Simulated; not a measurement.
# SF8Si2, PBE: a self-consistent calculation at fixed positions

Program: an electronic-structure code (development build), plane waves with its own PAW datasets. The cell is a slab in vacuum. It was generated, and needn't be a real material.

## Input

Lengths are in Å, energies in eV and positions fractional. Keys for the starting density, mixing and convergence are left out.

```yaml
crystal:
  lattice:
    - [6.75981, 0.0, 0.0]
    - [-1.928156, -4.690917, 0.0]
    - [0.0, 0.0, 20.67510497]
  atoms:
    - { symbol: S, position: [0.056533, 0.031784, 0.44124197] }
    - { symbol: F, position: [0.282585, 0.643767, 0.45492936] }
    - { symbol: F, position: [0.834174, 0.428356, 0.42445871] }
    - { symbol: F, position: [0.663183, 0.830494, 0.46950634] }
    - { symbol: F, position: [0.485309, 0.243623, 0.40562359] }
    - { symbol: F, position: [0.432176, 0.504041, 0.53803961] }
    - { symbol: F, position: [0.984987, 0.269305, 0.5499287] }
    - { symbol: F, position: [0.986725, 0.723394, 0.55328237] }
    - { symbol: F, position: [0.433122, 0.946807, 0.53898303] }
    - { symbol: Si, position: [0.447161, 0.719769, 0.5015536] }
    - { symbol: Si, position: [0.975212, 0.503329, 0.59437641] }
kpoints:
  mp_grid: { grid: [3, 4, 1], shift: [0.5, 0.5, 0.0] }
magnetization:
  spin_polarized: false
scf:
  occupations: { method: fermi_dirac }
hamiltonian:
  pseudopotentials: { kind: paw }
  xc: pbe
basis:
  ecutwfc: 420
efield:
  axis: 3
  dipole_correction: true
  amplitude: 0.062
```

## Result

- Free energy: -8630.8525 eV per cell, -784.6230 eV per atom (its zero depends on the PAW datasets)
- Energy extrapolated to zero smearing: -8630.7359 eV per cell
- Valence electrons: 70
- k-points at the start of the run: 6
- Spin: not polarised

Electrons near each atom are the smooth valence density's integral over a sphere (radii in Å: S 1.32, F 0.96, Si 1.40). The spheres may overlap, only waves up to 11 Å⁻¹ are summed, and the values aren't ionic charges.

| Atom | Electrons |
|---|---|
| S 1 | 4.50 |
| F 2 | 6.94 |
| F 3 | 6.40 |
| F 4 | 6.87 |
| F 5 | 6.40 |
| F 6 | 7.03 |
| F 7 | 6.83 |
| F 8 | 6.93 |
| F 9 | 6.94 |
| Si 10 | 13.53 |
| Si 11 | 7.39 |

Long-wave Fourier components of the smooth valence density, as its integral over the cell times exp(-iG·r), in electrons:

| h k l | d, Å | Re | Im |
|---|---|---|---|
| 0 0 1 | 20.675 | -64.7 | -2.65 |
| 0 0 2 | 10.338 | 50.5 | 4.12 |
| 0 0 3 | 6.892 | -31.5 | -3.49 |
| 1 0 0 | 6.252 | -2.38 | -2.02 |
| 1 0 1 | 5.985 | 4.34 | 6.69 |
| 1 0 -1 | 5.985 | 0.96 | -2.23 |
| 1 0 2 | 5.350 | -6.50 | -9.87 |
| 1 0 -2 | 5.350 | -0.19 | 4.37 |
| 0 0 4 | 5.169 | 12.4 | 0.50 |
| 1 -1 0 | 4.709 | -6.93 | 3.59 |
| 0 1 0 | 4.691 | -7.13 | 4.81 |
| 1 0 3 | 4.631 | 8.37 | 10.4 |
| 1 0 -3 | 4.631 | 0.02 | -3.85 |
| 1 -1 1 | 4.591 | 2.86 | -5.45 |

This state isn't known to be the ground state.
